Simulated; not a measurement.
# Cu4S8Na4, a composed functional: a self-consistent calculation at fixed positions

Program: an electronic-structure code (development build), plane waves with its own PAW datasets. The cell is a known structure type with other elements put in, then strained and with its atoms displaced. It was generated, and needn't be a real material.

## Input

Lengths are in Å, energies in eV and positions fractional. Keys for the starting density, mixing and convergence are left out.

```yaml
crystal:
  lattice:
    - [5.752942, -0.103195, -0.091812]
    - [-0.198844, 11.033566, 0.183578]
    - [-0.36919, 0.095646, 5.46906]
  atoms:
    - { symbol: Cu, position: [0.477605, 0.131765, 0.757997] }
    - { symbol: Cu, position: [0.49801, 0.654464, 0.710731] }
    - { symbol: Cu, position: [0.498841, 0.857927, 0.17251] }
    - { symbol: Cu, position: [0.494169, 0.375526, 0.291663] }
    - { symbol: S, position: [0.527078, 0.165049, 0.437117] }
    - { symbol: S, position: [0.49486, 0.633871, 0.153189] }
    - { symbol: S, position: [0.493008, 0.845139, 0.634473] }
    - { symbol: S, position: [0.51441, 0.335897, 0.874016] }
    - { symbol: Na, position: [0.02059, 0.105178, 0.267981] }
    - { symbol: Na, position: [0.00422, 0.632048, 0.20894] }
    - { symbol: Na, position: [0.979811, 0.8575, 0.67073] }
    - { symbol: Na, position: [0.96672, 0.381638, 0.716319] }
    - { symbol: S, position: [0.084681, 0.379826, 0.371099] }
    - { symbol: S, position: [0.914234, 0.881737, 0.214646] }
    - { symbol: S, position: [0.870114, 0.618806, 0.720593] }
    - { symbol: S, position: [0.070552, 0.11723, 0.771165] }
kpoints:
  mp_grid: { grid: [3, 2, 4], shift: [0.5, 0.0, 0.0] }
magnetization:
  spin_polarized: false
scf:
  occupations: { method: cold, width: 0.0273 }
  lower_state_search: "off"
hamiltonian:
  pseudopotentials: { kind: paw }
  xc: { exchange: r2scan, correlation: pbe }
basis:
  ecutwfc: 500
```

## Result

- Free energy: -39723.1393 eV per cell, -2482.6962 eV per atom (its zero depends on the PAW datasets)
- Energy extrapolated to zero smearing: -39723.1387 eV per cell
- Valence electrons: 160
- k-points at the start of the run: 14
- Spin: not polarised

Electrons near each atom are the smooth valence density's integral over a sphere (radii in Å: Cu 1.40, S 1.32, Na 1.40). The spheres may overlap, only waves up to 11 Å⁻¹ are summed, and the values aren't ionic charges.

| Atom | Electrons |
|---|---|
| Cu 1 | 18.97 |
| Cu 2 | 18.56 |
| Cu 3 | 18.08 |
| Cu 4 | 18.15 |
| S 5 | 5.73 |
| S 6 | 5.15 |
| S 7 | 5.27 |
| S 8 | 5.16 |
| Na 9 | 8.32 |
| Na 10 | 8.28 |
| Na 11 | 8.38 |
| Na 12 | 8.68 |
| S 13 | 5.23 |
| S 14 | 5.23 |
| S 15 | 5.26 |
| S 16 | 5.14 |

Long-wave Fourier components of the smooth valence density, as its integral over the cell times exp(-iG·r), in electrons:

| h k l | d, Å | Re | Im |
|---|---|---|---|
| 0 1 0 | 11.024 | 0.02 | 4.16 |
| 1 0 0 | 5.731 | -40.3 | 0.47 |
| 0 2 0 | 5.512 | -16.4 | 0.80 |
| 0 0 1 | 5.460 | -8.05 | 3.66 |
| 1 -1 0 | 5.156 | 8.81 | -1.54 |
| 1 1 0 | 5.017 | -6.67 | -3.79 |
| 0 1 1 | 4.957 | 6.28 | 10.6 |
| 0 1 -1 | 4.831 | 3.01 | 4.48 |
| 1 0 -1 | 4.127 | -2.35 | 3.36 |
| 1 -2 0 | 4.041 | 21.1 | 0.04 |
| 0 2 1 | 3.943 | 37.4 | -7.79 |
| 1 -1 -1 | 3.928 | -11.4 | 9.25 |
| 1 2 0 | 3.908 | 13.1 | -0.64 |
| 0 2 -1 | 3.818 | -35.2 | 6.38 |

This state isn't known to be the ground state.
